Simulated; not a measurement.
# Cu4Sb4Se8, a composed functional: a self-consistent calculation at fixed positions

Program: an electronic-structure code (development build), plane waves with its own PAW datasets. The cell is disordered. It was generated, and needn't be a real material.

## Input

Lengths are in Å, energies in eV and positions fractional. Keys for the starting density, mixing and convergence are left out.

```yaml
crystal:
  lattice:
    - [7.53797, -0.778274, 0.057322]
    - [-0.615756, 6.524143, -0.521702]
    - [0.793759, 0.999241, 7.772198]
  atoms:
    - { symbol: Cu, position: [0.834829, 0.605931, 0.717686] }
    - { symbol: Cu, position: [0.109534, 0.88032, 0.132321] }
    - { symbol: Cu, position: [0.311933, 0.949196, 0.755481] }
    - { symbol: Cu, position: [0.418722, 0.40589, 0.684781] }
    - { symbol: Sb, position: [0.818807, 0.427836, 0.343759] }
    - { symbol: Sb, position: [0.563831, 0.259218, 0.053148] }
    - { symbol: Sb, position: [0.352711, 0.607892, 0.005596] }
    - { symbol: Sb, position: [0.709341, 0.779809, 0.136335] }
    - { symbol: Se, position: [0.974301, 0.39664, 0.99113] }
    - { symbol: Se, position: [0.17447, 0.283968, 0.256271] }
    - { symbol: Se, position: [0.601127, 0.794425, 0.517815] }
    - { symbol: Se, position: [0.210113, 0.736385, 0.45383] }
    - { symbol: Se, position: [0.061246, 0.331631, 0.592012] }
    - { symbol: Se, position: [0.443903, 0.127791, 0.413607] }
    - { symbol: Se, position: [0.94389, 0.010695, 0.844026] }
    - { symbol: Se, position: [0.694909, 0.172027, 0.666447] }
kpoints:
  mp_grid: { grid: [3, 3, 3], shift: [0.5, 0.0, 0.0] }
magnetization:
  spin_polarized: false
scf:
  occupations: { method: fermi_dirac }
  lower_state_search: "off"
hamiltonian:
  pseudopotentials: { kind: paw }
  xc: { exchange: { pbe: 0.87, rpw86: 0.13 }, correlation: pbe }
basis:
  ecutwfc: 420
```

## Result

- Free energy: -96260.4589 eV per cell, -6016.2787 eV per atom (its zero depends on the PAW datasets)
- Energy extrapolated to zero smearing: -96260.2985 eV per cell
- Valence electrons: 264
- k-points at the start of the run: 14
- Spin: not polarised

Electrons near each atom are the smooth valence density's integral over a sphere (radii in Å: Cu 1.40, Sb 1.40, Se 1.40). The spheres may overlap, only waves up to 11 Å⁻¹ are summed, and the values aren't ionic charges.

| Atom | Electrons |
|---|---|
| Cu 1 | 18.04 |
| Cu 2 | 18.06 |
| Cu 3 | 18.04 |
| Cu 4 | 18.10 |
| Sb 5 | 12.91 |
| Sb 6 | 12.88 |
| Sb 7 | 12.95 |
| Sb 8 | 12.93 |
| Se 9 | 14.82 |
| Se 10 | 14.81 |
| Se 11 | 14.75 |
| Se 12 | 14.71 |
| Se 13 | 14.83 |
| Se 14 | 14.82 |
| Se 15 | 14.78 |
| Se 16 | 14.83 |

Long-wave Fourier components of the smooth valence density, as the integral over the cell of the density times exp(-iG·r), in electrons:

| h k l | d, Å | Re | Im |
|---|---|---|---|
| 0 0 1 | 7.828 | -9.60 | 21.7 |
| 1 0 0 | 7.391 | 4.20 | -9.75 |
| 0 1 0 | 6.436 | -6.65 | -10.2 |
| 1 0 1 | 5.678 | 9.71 | -6.05 |
| 1 -1 0 | 5.421 | -11.3 | -15.7 |
| 0 1 1 | 5.119 | 7.97 | 6.64 |
| 1 0 -1 | 5.114 | 32.8 | 7.64 |
| 0 1 -1 | 4.835 | -1.41 | 6.56 |
| 1 -1 1 | 4.515 | 15.7 | -2.43 |
| 1 1 0 | 4.434 | -7.94 | -11.5 |
| 1 -1 -1 | 4.400 | 17.5 | -1.95 |
| 1 1 1 | 4.040 | 28.1 | 16.6 |
| 0 0 2 | 3.914 | -7.30 | -34.1 |
| 1 1 -1 | 3.699 | 29.7 | -3.16 |

This state isn't known to be the ground state.
